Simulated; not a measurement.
# Ti4Se8, a composed functional: a self-consistent calculation at fixed positions

Program: an electronic-structure code (development build), plane waves with its own PAW datasets. The cell is a known structure type with other elements put in, at an estimated volume. It was generated, and needn't be a real material.

## Input

Lengths are in Å, energies in eV and positions fractional. Keys for the starting density, mixing and convergence are left out.

```yaml
crystal:
  lattice:
    - [5.78859, 0.0, 0.0]
    - [0.0, 3.221412, 0.0]
    - [0.0, 0.0, 12.964895]
  atoms:
    - { symbol: Ti, position: [0.5414, 0.0, 0.9851] }
    - { symbol: Ti, position: [0.4586, 0.5, 0.4851] }
    - { symbol: Ti, position: [0.9005, 0.5, 0.0] }
    - { symbol: Ti, position: [0.0995, 0.0, 0.5] }
    - { symbol: Se, position: [0.2941, 0.5, 0.0965] }
    - { symbol: Se, position: [0.7059, 0.0, 0.5965] }
    - { symbol: Se, position: [0.3559, 0.0, 0.3449] }
    - { symbol: Se, position: [0.6441, 0.5, 0.8449] }
    - { symbol: Se, position: [0.8517, 0.5, 0.3893] }
    - { symbol: Se, position: [0.1483, 0.0, 0.8893] }
    - { symbol: Se, position: [0.8002, 0.0, 0.14] }
    - { symbol: Se, position: [0.1998, 0.5, 0.64] }
kpoints:
  mp_grid: { grid: [3, 6, 2], shift: [0.0, 0.0, 0.0] }
magnetization:
  spin_polarized: false
scf:
  occupations: { method: methfessel_paxton, width: 0.1474 }
  lower_state_search: "off"
hamiltonian:
  pseudopotentials: { kind: paw }
  xc: { exchange: { rpw86: 0.76, pbe: 0.24 }, correlation: lyp }
basis:
  ecutwfc: 420
```

## Result

- Free energy: -54027.3991 eV per cell, -4502.2833 eV per atom (its zero depends on the PAW datasets)
- Energy extrapolated to zero smearing: -54027.3935 eV per cell
- Valence electrons: 176
- k-points at the start of the run: 16
- Spin: not polarised

Electrons near each atom are the smooth valence density's integral over a sphere (radii in Å: Ti 1.40, Se 1.40). The spheres may overlap, only waves up to 11 Å⁻¹ are summed, and the values aren't ionic charges.

| Atom | Electrons |
|---|---|
| Ti 1 | 11.30 |
| Ti 2 | 11.30 |
| Ti 3 | 11.30 |
| Ti 4 | 11.30 |
| Se 5 | 15.05 |
| Se 6 | 15.05 |
| Se 7 | 15.16 |
| Se 8 | 15.16 |
| Se 9 | 15.06 |
| Se 10 | 15.06 |
| Se 11 | 15.16 |
| Se 12 | 15.16 |

Long-wave Fourier components of the smooth valence density, as its integral over the cell times exp(-iG·r), in electrons:

| h k l | d, Å | Re | Im |
|---|---|---|---|
| 0 0 2 | 6.482 | 40.9 | 3.75 |
| 1 0 0 | 5.789 | -2.72 | 0.00 |
| 1 0 1 | 5.286 | 0.84 | 6.72 |
| 1 0 -1 | 5.286 | -0.84 | 6.72 |
| 1 0 2 | 4.318 | 2.16 | -4.20 |
| 1 0 -2 | 4.318 | 2.16 | 4.20 |
| 1 0 3 | 3.463 | 0.14 | -9.50 |
| 1 0 -3 | 3.463 | -0.14 | -9.50 |
| 0 0 4 | 3.241 | -46.6 | -8.57 |
| 0 1 1 | 3.126 | 0.42 | -7.28 |
| 0 1 -1 | 3.126 | 0.42 | 7.28 |
| 2 0 0 | 2.894 | -29.7 | 0.00 |
| 1 0 4 | 2.828 | -5.18 | 14.4 |
| 1 0 -4 | 2.828 | -5.18 | -14.4 |

This state isn't known to be the ground state.
